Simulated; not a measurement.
# As3H12, a composed functional: a self-consistent calculation at fixed positions

Program: an electronic-structure code (development build), plane waves with its own PAW datasets. The cell is a crystal's, with a point defect. It was generated, and needn't be a real material.

## Input

Lengths are in Å, energies in eV and positions fractional. Keys for the starting density, mixing and convergence are left out.

```yaml
crystal:
  lattice:
    - [6.598633, 0.017406, -0.030383]
    - [0.017406, 6.554393, -0.006475]
    - [-0.030383, -0.006475, 6.562758]
  atoms:
    - { symbol: As, position: [0.254188, 0.256089, 0.24257] }
    - { symbol: As, position: [0.257556, 0.752613, 0.748483] }
    - { symbol: As, position: [0.755695, 0.752438, 0.262141] }
    - { symbol: H, position: [0.175016, 0.488627, 0.995824] }
    - { symbol: H, position: [0.99802, 0.705855, 0.493076] }
    - { symbol: H, position: [0.811478, 0.474554, 0.000486] }
    - { symbol: H, position: [0.991731, 0.322134, 0.518522] }
    - { symbol: H, position: [0.022239, 0.191757, 0.504774] }
    - { symbol: H, position: [0.501457, 0.001039, 0.682208] }
    - { symbol: H, position: [0.015838, 0.808909, 0.503487] }
    - { symbol: H, position: [0.497886, 0.002264, 0.311498] }
    - { symbol: H, position: [0.319655, 0.487576, 0.002655] }
    - { symbol: H, position: [0.492865, 0.993472, 0.185712] }
    - { symbol: H, position: [0.693982, 0.499471, 0.993652] }
    - { symbol: H, position: [0.506027, 0.014963, 0.815981] }
kpoints:
  mp_grid: { grid: [3, 3, 3], shift: [0.0, 0.0, 0.5] }
magnetization:
  spin_polarized: false
scf:
  occupations: { method: fermi_dirac }
  lower_state_search: "off"
hamiltonian:
  pseudopotentials: { kind: paw }
  xc: { exchange: r2scan, correlation: pbe }
basis:
  ecutwfc: 500
```

## Result

- Free energy: -14770.0640 eV per cell, -984.6709 eV per atom (its zero depends on the PAW datasets)
- Energy extrapolated to zero smearing: -14769.8999 eV per cell
- Valence electrons: 57
- k-points at the start of the run: 14
- Spin: not polarised

Electrons near each atom are the smooth valence density's integral over a sphere (radii in Å: As 1.40, H 0.66). The spheres may overlap, only waves up to 11 Å⁻¹ are summed, and the values aren't ionic charges.

| Atom | Electrons |
|---|---|
| As 1 | 13.55 |
| As 2 | 13.54 |
| As 3 | 13.53 |
| H 4 | 0.60 |
| H 5 | 0.83 |
| H 6 | 0.74 |
| H 7 | 0.67 |
| H 8 | 0.67 |
| H 9 | 0.67 |
| H 10 | 0.83 |
| H 11 | 0.69 |
| H 12 | 0.60 |
| H 13 | 0.69 |
| H 14 | 0.75 |
| H 15 | 0.67 |

Long-wave Fourier components of the smooth valence density, as its integral over the cell times exp(-iG·r), in electrons:

| h k l | d, Å | Re | Im |
|---|---|---|---|
| 1 0 0 | 6.598 | -0.46 | -13.6 |
| 0 0 1 | 6.562 | -0.51 | -13.4 |
| 0 1 0 | 6.554 | -0.08 | 13.3 |
| 1 0 -1 | 4.675 | -15.2 | -0.55 |
| 1 1 0 | 4.662 | -15.2 | 0.44 |
| 0 1 -1 | 4.642 | 9.19 | -2.40 |
| 1 -1 0 | 4.638 | 9.38 | 0.03 |
| 0 1 1 | 4.633 | -15.1 | -1.49 |
| 1 0 1 | 4.632 | 9.29 | -1.78 |
| 1 1 -1 | 3.815 | -1.87 | -34.1 |
| 1 -1 -1 | 3.797 | 0.23 | 34.0 |
| 1 1 1 | 3.787 | 2.25 | 33.9 |
| 1 -1 1 | 3.778 | -0.82 | -34.0 |
| 2 0 0 | 3.299 | -28.3 | 2.12 |

This state isn't known to be the ground state.
